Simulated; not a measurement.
# Ca4Au4Pb2, r2SCAN: a self-consistent calculation at fixed positions

Program: an electronic-structure code (development build), plane waves with its own PAW datasets. The cell is strained, with displaced atoms. It was generated, and needn't be a real material.

## Input

Lengths are in Å, energies in eV and positions fractional. Keys for the starting density, mixing and convergence are left out.

```yaml
crystal:
  lattice:
    - [8.113342, 0.131422, -0.138325]
    - [0.131422, 7.829774, -0.036282]
    - [-0.065831, -0.017267, 3.857323]
  atoms:
    - { symbol: Ca, position: [0.174494, 0.667956, 0.494338] }
    - { symbol: Ca, position: [0.332213, 0.174452, 0.500363] }
    - { symbol: Ca, position: [0.824657, 0.322284, 0.490418] }
    - { symbol: Ca, position: [0.681796, 0.834172, 0.502383] }
    - { symbol: Au, position: [0.622991, 0.119869, 0.988865] }
    - { symbol: Au, position: [0.881028, 0.625503, 0.99806] }
    - { symbol: Au, position: [0.373199, 0.888895, 0.00973] }
    - { symbol: Au, position: [0.122385, 0.376834, 0.008839] }
    - { symbol: Pb, position: [0.9985, 0.00111, 0.998963] }
    - { symbol: Pb, position: [0.504666, 0.504841, 0.000661] }
kpoints:
  mp_grid: { grid: [3, 3, 5], shift: [0.5, 0.0, 0.0] }
magnetization:
  spin_polarized: false
scf:
  occupations: { method: cold, width: 0.035 }
  lower_state_search: "off"
hamiltonian:
  pseudopotentials: { kind: paw }
  xc: r2scan
basis:
  ecutwfc: 500
```

## Result

- Free energy: -83789.6524 eV per cell, -8378.9652 eV per atom (its zero depends on the PAW datasets)
- Energy extrapolated to zero smearing: -83789.6516 eV per cell
- Valence electrons: 144
- k-points at the start of the run: 23
- Spin: not polarised

Electrons near each atom are the smooth valence density's integral over a sphere (radii in Å: Ca 1.40, Au 1.40, Pb 1.40). The spheres may overlap, only waves up to 11 Å⁻¹ are summed, and the values aren't ionic charges.

| Atom | Electrons |
|---|---|
| Ca 1 | 8.44 |
| Ca 2 | 8.48 |
| Ca 3 | 8.44 |
| Ca 4 | 8.47 |
| Au 5 | 17.95 |
| Au 6 | 17.94 |
| Au 7 | 17.92 |
| Au 8 | 17.94 |
| Pb 9 | 12.05 |
| Pb 10 | 12.03 |

Long-wave Fourier components of the smooth valence density, as its integral over the cell times exp(-iG·r), in electrons:

| h k l | d, Å | Re | Im |
|---|---|---|---|
| 1 0 0 | 8.107 | 0.66 | 0.30 |
| 0 1 0 | 7.826 | 1.61 | -0.74 |
| 1 1 0 | 5.725 | -18.9 | 1.45 |
| 1 -1 0 | 5.541 | -18.0 | -0.80 |
| 2 0 0 | 4.053 | 4.80 | 0.25 |
| 0 2 0 | 3.913 | 7.65 | -0.97 |
| 0 0 1 | 3.856 | 48.3 | -1.00 |
| 2 1 0 | 3.648 | -19.9 | 1.38 |
| 1 2 0 | 3.570 | 16.2 | -0.62 |
| 2 -1 0 | 3.552 | 17.4 | 2.05 |
| 1 0 -1 | 3.529 | 2.33 | 0.39 |
| 1 -2 0 | 3.480 | -20.3 | -1.77 |
| 0 1 -1 | 3.470 | 0.47 | -0.73 |
| 0 1 1 | 3.447 | 1.09 | 1.05 |

This state isn't known to be the ground state.
